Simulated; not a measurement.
# Pt2Mn6H2LiGa2, a composed functional: a self-consistent calculation at fixed positions

Program: an electronic-structure code (development build), plane waves with its own PAW datasets. The cell is a stack of two films. It was generated, and needn't be a real material.

## Input

Lengths are in Å, energies in eV and positions fractional. Keys for the starting density, mixing and convergence are left out.

```yaml
crystal:
  lattice:
    - [3.983585, -0.033219, -0.018818]
    - [-0.034611, 4.178741, -0.017951]
    - [-0.055058, -0.050408, 11.83798]
  atoms:
    - { symbol: Pt, position: [0.629663, 0.220204, 0.073663] }
    - { symbol: Pt, position: [0.614406, 0.194382, 0.387131] }
    - { symbol: Mn, position: [0.633824, 0.722361, 0.231767] }
    - { symbol: Mn, position: [0.630404, 0.713191, 0.530833] }
    - { symbol: Mn, position: [0.133696, 0.20842, 0.230321] }
    - { symbol: Mn, position: [0.130967, 0.212313, 0.532795] }
    - { symbol: Mn, position: [0.129693, 0.710479, 0.079523] }
    - { symbol: Mn, position: [0.128061, 0.706151, 0.387724] }
    - { symbol: H, position: [0.856665, 0.072893, 0.705238] }
    - { symbol: H, position: [0.36536, 0.801524, 0.810828] }
    - { symbol: Li, position: [0.851183, 0.91784, 0.917158] }
    - { symbol: Ga, position: [0.843816, 0.391979, 0.701431] }
    - { symbol: Ga, position: [0.346594, 0.471318, 0.808837] }
kpoints:
  mp_grid: { grid: [5, 4, 2], shift: [0.5, 0.0, 0.0] }
magnetization:
  spin_polarized: false
scf:
  occupations: { method: fermi_dirac }
  lower_state_search: "off"
hamiltonian:
  pseudopotentials: { kind: paw }
  xc: { exchange: pbe, correlation: lyp }
basis:
  ecutwfc: 420
```

## Result

- Free energy: -56208.1608 eV per cell, -4323.7047 eV per atom (its zero depends on the PAW datasets)
- Energy extrapolated to zero smearing: -56207.7993 eV per cell
- Valence electrons: 157
- k-points at the start of the run: 22
- Spin: not polarised

Electrons near each atom are the smooth valence density's integral over a sphere (radii in Å: Pt 1.40, Mn 1.40, H 0.66, Li 1.40, Ga 1.40). The spheres may overlap, only waves up to 11 Å⁻¹ are summed, and the values aren't ionic charges.

| Atom | Electrons |
|---|---|
| Pt 1 | 16.84 |
| Pt 2 | 17.00 |
| Mn 3 | 14.33 |
| Mn 4 | 14.29 |
| Mn 5 | 14.35 |
| Mn 6 | 14.34 |
| Mn 7 | 14.18 |
| Mn 8 | 14.39 |
| H 9 | 0.81 |
| H 10 | 0.80 |
| Li 11 | 2.75 |
| Ga 12 | 12.67 |
| Ga 13 | 12.37 |

Long-wave Fourier components of the smooth valence density, as its integral over the cell times exp(-iG·r), in electrons:

| h k l | d, Å | Re | Im |
|---|---|---|---|
| 0 0 1 | 11.837 | -17.7 | -31.6 |
| 0 0 2 | 5.919 | 1.61 | -8.48 |
| 0 1 0 | 4.178 | -13.7 | -9.54 |
| 1 0 0 | 3.983 | -1.60 | 3.01 |
| 0 1 -1 | 3.951 | -7.39 | 18.4 |
| 0 0 3 | 3.946 | -12.8 | -20.4 |
| 0 1 1 | 3.929 | 5.58 | -15.2 |
| 1 0 -1 | 3.786 | -1.84 | -5.44 |
| 1 0 1 | 3.764 | -3.55 | -1.80 |
| 0 1 -2 | 3.427 | 16.5 | 4.56 |
| 0 1 2 | 3.400 | 8.47 | 5.55 |
| 1 0 -2 | 3.319 | -9.97 | 8.67 |
| 1 0 2 | 3.290 | 8.44 | -6.98 |
| 0 0 4 | 2.959 | 9.01 | -17.4 |

This state isn't known to be the ground state.
